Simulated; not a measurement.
# Bi, PBE: a self-consistent calculation at fixed positions

Program: an electronic-structure code (development build), plane waves with its own PAW datasets. The system is an isolated atom, molecule or cluster in a periodic box.

## Input

Lengths are in Å, energies in eV and positions fractional. Keys for the starting density, mixing and convergence are left out.

```yaml
crystal:
  lattice:
    - [9.927306, 0.0, 0.0]
    - [0.0, 11.461118, 0.0]
    - [0.0, 0.0, 9.284307]
  atoms:
    - { symbol: Bi, position: [0.629248, 0.418583, 0.554024] }
kpoints:
  mp_grid: { grid: [1, 1, 1], shift: [0.0, 0.0, 0.0] }
magnetization:
  spin_polarized: false
scf:
  occupations: { method: methfessel_paxton, width: 0.074 }
  lower_state_search: "off"
hamiltonian:
  pseudopotentials: { kind: paw }
  xc: pbe
basis:
  ecutwfc: 420
```

## Result

- Free energy: -12392.7342 eV per cell, -12392.7342 eV per atom (its zero depends on the PAW datasets)
- Energy extrapolated to zero smearing: -12392.7186 eV per cell
- Valence electrons: 15
- k-points at the start of the run: 1
- Spin: not polarised

Electrons near each atom are the smooth valence density's integral over a sphere (radii in Å: Bi 1.40). The spheres may overlap, only waves up to 11 Å⁻¹ are summed, and the values aren't ionic charges.

| Atom | Electrons |
|---|---|
| Bi 1 | 12.64 |

Long-wave Fourier components of the smooth valence density, as its integral over the cell times exp(-iG·r), in electrons:

| h k l | d, Å | Re | Im |
|---|---|---|---|
| 0 1 0 | 11.461 | -12.4 | -6.95 |
| 1 0 0 | 9.927 | -9.59 | 10.1 |
| 0 0 1 | 9.284 | -13.0 | 4.60 |
| 1 1 0 | 7.504 | 12.6 | -3.91 |
| 1 -1 0 | 7.504 | 3.24 | -12.8 |
| 0 1 1 | 7.214 | 12.9 | 2.24 |
| 0 1 -1 | 7.214 | 8.63 | 9.85 |
| 1 0 1 | 6.781 | 5.25 | -11.8 |
| 1 0 -1 | 6.781 | 11.5 | -5.86 |
| 1 1 1 | 5.836 | -9.84 | 7.32 |
| 1 1 -1 | 5.836 | -12.3 | -0.48 |
| 1 -1 1 | 5.836 | 1.13 | 12.2 |
| 1 -1 -1 | 5.836 | -6.79 | 10.2 |
| 0 2 0 | 5.731 | 6.34 | 10.4 |

This state isn't known to be the ground state.
